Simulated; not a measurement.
# Al6W6O24, PBE: a self-consistent calculation at fixed positions

Program: an electronic-structure code (development build), plane waves with its own PAW datasets. The cell is a slab in vacuum. It was generated, and needn't be a real material.

## Input

Lengths are in Å, energies in eV and positions fractional. Keys for the starting density, mixing and convergence are left out.

```yaml
crystal:
  lattice:
    - [5.633521, 0.0, 0.0]
    - [-0.016091, 4.619807, 0.0]
    - [0.0, 0.0, 30.85306102]
  atoms:
    - { symbol: Al, position: [0.567746, 0.537796, 0.38308468] }
    - { symbol: Al, position: [0.995568, 0.600459, 0.54648009] }
    - { symbol: Al, position: [0.452421, 0.629774, 0.69866398] }
    - { symbol: Al, position: [0.832868, 0.492221, 0.30393126] }
    - { symbol: Al, position: [0.23871, 0.540338, 0.45775871] }
    - { symbol: Al, position: [0.66045, 0.589145, 0.61648393] }
    - { symbol: W, position: [0.341585, 0.007575, 0.30472737] }
    - { symbol: W, position: [0.77982, 0.061434, 0.45965207] }
    - { symbol: W, position: [0.178873, 0.08498, 0.63036961] }
    - { symbol: W, position: [0.061164, 0.035889, 0.37923819] }
    - { symbol: W, position: [0.497044, 0.092895, 0.53536818] }
    - { symbol: W, position: [0.938642, 0.128196, 0.69628406] }
    - { symbol: O, position: [0.314812, 0.731294, 0.40497137] }
    - { symbol: O, position: [0.707389, 0.772918, 0.56477008] }
    - { symbol: O, position: [0.138178, 0.81677, 0.72282484] }
    - { symbol: O, position: [0.853784, 0.344016, 0.35237942] }
    - { symbol: O, position: [0.277963, 0.348878, 0.52351608] }
    - { symbol: O, position: [0.707755, 0.409469, 0.6754019] }
    - { symbol: O, position: [0.139903, 0.335132, 0.27549941] }
    - { symbol: O, position: [0.614751, 0.358896, 0.44016983] }
    - { symbol: O, position: [0.960657, 0.426779, 0.60139986] }
    - { symbol: O, position: [0.54157, 0.704058, 0.3302054] }
    - { symbol: O, position: [0.039433, 0.747933, 0.48347963] }
    - { symbol: O, position: [0.411696, 0.737813, 0.64895459] }
    - { symbol: O, position: [0.382118, 0.266175, 0.3621374] }
    - { symbol: O, position: [0.770178, 0.267212, 0.52516348] }
    - { symbol: O, position: [0.227279, 0.333556, 0.67592141] }
    - { symbol: O, position: [0.033732, 0.793102, 0.32398358] }
    - { symbol: O, position: [0.475462, 0.853069, 0.47934963] }
    - { symbol: O, position: [0.889436, 0.870069, 0.64220178] }
    - { symbol: O, position: [0.8129, 0.85454, 0.40717582] }
    - { symbol: O, position: [0.179451, 0.909837, 0.55901643] }
    - { symbol: O, position: [0.600501, 0.932496, 0.72450059] }
    - { symbol: O, position: [0.604835, 0.23175, 0.28000333] }
    - { symbol: O, position: [0.049003, 0.232608, 0.44237275] }
    - { symbol: O, position: [0.449406, 0.242002, 0.6001486] }
kpoints:
  mp_grid: { grid: [3, 4, 1], shift: [0.0, 0.5, 0.0] }
magnetization:
  spin_polarized: false
scf:
  occupations: { method: cold, width: 0.0289 }
  lower_state_search: "off"
hamiltonian:
  pseudopotentials: { kind: paw }
  xc: pbe
efield:
  axis: 3
  dipole_correction: true
basis:
  ecutwfc: 420
```

## Result

- Free energy: -79163.5497 eV per cell, -2198.9875 eV per atom (its zero depends on the PAW datasets)
- Energy extrapolated to zero smearing: -79163.5497 eV per cell
- Valence electrons: 246
- k-points at the start of the run: 6
- Spin: not polarised

Electrons near each atom are the smooth valence density's integral over a sphere (radii in Å: Al 1.40, W 1.40, O 0.95). The spheres may overlap, only waves up to 11 Å⁻¹ are summed, and the values aren't ionic charges.

| Atom | Electrons |
|---|---|
| Al 1 | 3.93 |
| Al 2 | 3.32 |
| Al 3 | 3.99 |
| Al 4 | 3.64 |
| Al 5 | 3.64 |
| Al 6 | 3.51 |
| W 7 | 12.49 |
| W 8 | 13.66 |
| W 9 | 13.06 |
| W 10 | 12.82 |
| W 11 | 13.53 |
| W 12 | 12.73 |
| O 13 | 5.79 |
| O 14 | 5.81 |
| O 15 | 5.56 |
| O 16 | 5.85 |
| O 17 | 5.85 |
| O 18 | 5.79 |
| O 19 | 5.54 |
| O 20 | 5.85 |
| O 21 | 5.75 |
| O 22 | 5.80 |
| O 23 | 5.82 |
| O 24 | 5.90 |
| O 25 | 5.73 |
| O 26 | 5.85 |
| O 27 | 5.86 |
| O 28 | 5.75 |
| O 29 | 5.71 |
| O 30 | 5.73 |
| O 31 | 5.92 |
| O 32 | 5.75 |
| O 33 | 5.60 |
| O 34 | 5.67 |
| O 35 | 5.94 |
| O 36 | 5.78 |

Long-wave Fourier components of the smooth valence density, as its integral over the cell times exp(-iG·r), in electrons:

| h k l | d, Å | Re | Im |
|---|---|---|---|
| 0 0 1 | 30.853 | -163 | 1.63 |
| 0 0 2 | 15.427 | 10.1 | -0.19 |
| 0 0 3 | 10.284 | 55.6 | -2.95 |
| 0 0 4 | 7.713 | -13.0 | 4.27 |
| 0 0 5 | 6.171 | -33.1 | -2.76 |
| 1 0 0 | 5.633 | 7.04 | -7.76 |
| 1 0 1 | 5.542 | -6.87 | 7.35 |
| 1 0 -1 | 5.542 | 0.70 | -5.89 |
| 1 0 2 | 5.292 | -9.10 | 12.1 |
| 1 0 -2 | 5.292 | -2.74 | 11.8 |
| 0 0 6 | 5.142 | 19.4 | 0.06 |
| 1 0 3 | 4.941 | 27.7 | -31.3 |
| 1 0 -3 | 4.941 | -0.79 | -1.40 |
| 0 1 0 | 4.620 | 44.2 | -21.4 |

This state isn't known to be the ground state.
